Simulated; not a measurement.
# AgSb2F12, RPBE: a self-consistent calculation at fixed positions

Program: an electronic-structure code (development build), plane waves with its own PAW datasets. The cell is a slab in vacuum. It was generated, and needn't be a real material.

## Input

Lengths are in Å, energies in eV and positions fractional. Keys for the starting density, mixing and convergence are left out.

```yaml
crystal:
  lattice:
    - [5.021151, 0.0, 0.0]
    - [2.269041, 5.116114, 0.0]
    - [0.0, 0.0, 17.221397]
  atoms:
    - { symbol: Ag, position: [0.464754, 0.570396, 0.089577] }
    - { symbol: Sb, position: [0.613077, 0.432116, 0.457868] }
    - { symbol: Sb, position: [0.22509, 0.183246, 0.223762] }
    - { symbol: F, position: [0.254007, 0.644247, 0.459658] }
    - { symbol: F, position: [0.611566, 0.975369, 0.222939] }
    - { symbol: F, position: [0.768802, 0.24401, 0.022871] }
    - { symbol: F, position: [0.191569, 0.912022, 0.155427] }
    - { symbol: F, position: [0.593933, 0.131364, 0.411742] }
    - { symbol: F, position: [0.242613, 0.475316, 0.280891] }
    - { symbol: F, position: [0.715065, 0.555519, 0.365992] }
    - { symbol: F, position: [0.158083, 0.024817, 0.310937] }
    - { symbol: F, position: [0.671577, 0.826454, 0.053283] }
    - { symbol: F, position: [0.276645, 0.319011, 0.123321] }
    - { symbol: F, position: [0.04306, 0.222722, 0.488655] }
    - { symbol: F, position: [0.847762, 0.380058, 0.186503] }
kpoints:
  mp_grid: { grid: [4, 4, 1], shift: [0.0, 0.5, 0.0] }
magnetization:
  spin_polarized: false
scf:
  occupations: { method: fermi_dirac }
  lower_state_search: "off"
hamiltonian:
  pseudopotentials: { kind: paw }
  xc: rpbe
basis:
  ecutwfc: 420
```

## Result

- Free energy: -30302.0411 eV per cell, -2020.1361 eV per atom (its zero depends on the PAW datasets)
- Energy extrapolated to zero smearing: -30301.9368 eV per cell
- Valence electrons: 133
- k-points at the start of the run: 8
- Spin: not polarised

Electrons near each atom are the smooth valence density's integral over a sphere (radii in Å: Ag 1.40, Sb 1.40, F 0.96). The spheres may overlap, only waves up to 11 Å⁻¹ are summed, and the values aren't ionic charges.

| Atom | Electrons |
|---|---|
| Ag 1 | 17.75 |
| Sb 2 | 14.08 |
| Sb 3 | 14.36 |
| F 4 | 6.82 |
| F 5 | 6.77 |
| F 6 | 6.48 |
| F 7 | 6.72 |
| F 8 | 6.70 |
| F 9 | 6.70 |
| F 10 | 6.71 |
| F 11 | 6.75 |
| F 12 | 6.49 |
| F 13 | 6.75 |
| F 14 | 6.61 |
| F 15 | 6.76 |

Long-wave Fourier components of the smooth valence density, as the integral over the cell of the density times exp(-iG·r), in electrons:

| h k l | d, Å | Re | Im |
|---|---|---|---|
| 0 0 1 | 17.221 | 2.26 | -79.8 |
| 0 0 2 | 8.611 | 8.54 | -15.4 |
| 0 0 3 | 5.740 | -22.5 | -28.7 |
| 0 1 0 | 5.116 | -17.0 | -21.2 |
| 0 1 1 | 4.904 | -9.11 | 11.9 |
| 0 1 -1 | 4.904 | 17.4 | 4.79 |
| 1 0 0 | 4.590 | -20.7 | -7.95 |
| 1 0 1 | 4.435 | -21.8 | 8.31 |
| 1 0 -1 | 4.435 | 7.37 | -10.6 |
| 1 1 0 | 4.422 | 15.3 | -18.3 |
| 0 1 2 | 4.398 | -16.6 | 5.84 |
| 0 1 -2 | 4.398 | -22.1 | 3.65 |
| 0 0 4 | 4.305 | 9.18 | 9.12 |
| 1 1 1 | 4.283 | -15.6 | 1.86 |

This state isn't known to be the ground state.
